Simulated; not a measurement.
# Ce2Si4Cr4C2, PBE +U: a self-consistent calculation at fixed positions

Program: an electronic-structure code (development build), plane waves with its own PAW datasets. The cell matches entry 1522008 of the Crystallography Open Database, at 0.988 times its volume per atom.

## Input

Lengths are in Å, energies in eV and positions fractional. Keys for the starting density, mixing and convergence are left out.

```yaml
crystal:
  lattice:
    - [3.99718795, 3.99718795, 0.0]
    - [0.0, 3.99718795, 5.26485618]
    - [3.99718795, 0.0, 5.26485618]
  atoms:
    - { symbol: Ce, position: [0.0, 0.0, 0.0], spin: 1.0 }
    - { symbol: Ce, position: [0.5, 0.5, 0.5], spin: -1.0 }
    - { symbol: Si, position: [0.388, 0.112, 0.112] }
    - { symbol: Si, position: [0.888, 0.612, 0.612] }
    - { symbol: Si, position: [0.112, 0.388, 0.388] }
    - { symbol: Si, position: [0.612, 0.888, 0.888] }
    - { symbol: Cr, position: [0.0, 0.5, 0.0], spin: 3.0 }
    - { symbol: Cr, position: [0.5, 0.0, 0.5], spin: -3.0 }
    - { symbol: Cr, position: [0.0, 0.0, 0.5], spin: 3.0 }
    - { symbol: Cr, position: [0.5, 0.5, 0.0], spin: -3.0 }
    - { symbol: C, position: [0.25, 0.75, 0.75] }
    - { symbol: C, position: [0.75, 0.25, 0.25] }
kpoints:
  mp_grid: { grid: [4, 4, 4], shift: [0.0, 0.0, 0.0] }
magnetization:
  spin_polarized: true
scf:
  occupations: { method: fermi_dirac }
hamiltonian:
  pseudopotentials: { kind: paw }
  xc: pbe
  hubbard:
    projectors: all-electron-ortho-atomic
    sites:
      - { species: Ce, l: f, u_eff: 4.69 }
      - { species: Cr, l: d, u_eff: 6.61 }
basis:
  ecutwfc: 420
```

## Result

- Free energy: -29689.3338 eV per cell, -2474.1111 eV per atom (its zero depends on the PAW datasets)
- Energy extrapolated to zero smearing: -29689.2724 eV per cell
- Valence electrons: 104
- k-points at the start of the run: 36 (the crystal's symmetry wasn't imposed)
- Spin: collinear
- Total spin moment of the cell: about 12.4 μB

Electrons near each atom are the smooth valence density's integral over a sphere (radii in Å: Ce 1.40, Si 1.40, Cr 1.40, C 1.06). The spheres may overlap, only waves up to 11 Å⁻¹ are summed, and the values aren't ionic charges. The spin moments are the program's own, from other spheres that don't overlap.

| Atom | Electrons | Spin moment, μB |
|---|---|---|
| Ce 1 | 9.48 | -0.91 |
| Ce 2 | 9.48 | 0.87 |
| Si 3 | 3.76 | -0.14 |
| Si 4 | 3.76 | -0.14 |
| Si 5 | 3.76 | -0.14 |
| Si 6 | 3.76 | -0.14 |
| Cr 7 | 14.06 | 2.84 |
| Cr 8 | 14.06 | 2.84 |
| Cr 9 | 14.06 | 2.84 |
| Cr 10 | 14.06 | 2.84 |
| C 11 | 3.97 | -0.55 |
| C 12 | 3.97 | -0.55 |

Long-wave Fourier components of the smooth valence density, as its integral over the cell times exp(-iG·r), in electrons:

| h k l | d, Å | Re | Im |
|---|---|---|---|
| 0 1 1 | 5.265 | -36.3 | 0.00 |
| 1 0 1 | 3.997 | 11.7 | 0.00 |
| 1 1 0 | 3.997 | 11.7 | 0.00 |
| 1 0 -1 | 3.184 | 4.10 | 0.00 |
| 1 1 2 | 3.184 | 4.10 | 0.00 |
| 1 2 1 | 3.184 | 4.09 | 0.00 |
| 1 -1 0 | 3.184 | 4.09 | 0.00 |
| 0 1 -1 | 2.826 | -20.0 | 0.00 |
| 2 1 1 | 2.826 | -20.0 | 0.00 |
| 0 2 2 | 2.632 | 42.8 | 0.00 |
| 0 0 2 | 2.490 | 35.7 | 0.00 |
| 0 2 0 | 2.490 | 35.7 | 0.00 |
| 2 0 0 | 2.490 | 35.7 | 0.00 |
| 2 2 2 | 2.490 | 35.7 | 0.00 |

This state isn't known to be the ground state. An open f shell has many self-consistent states, and a run often ends in a higher one.
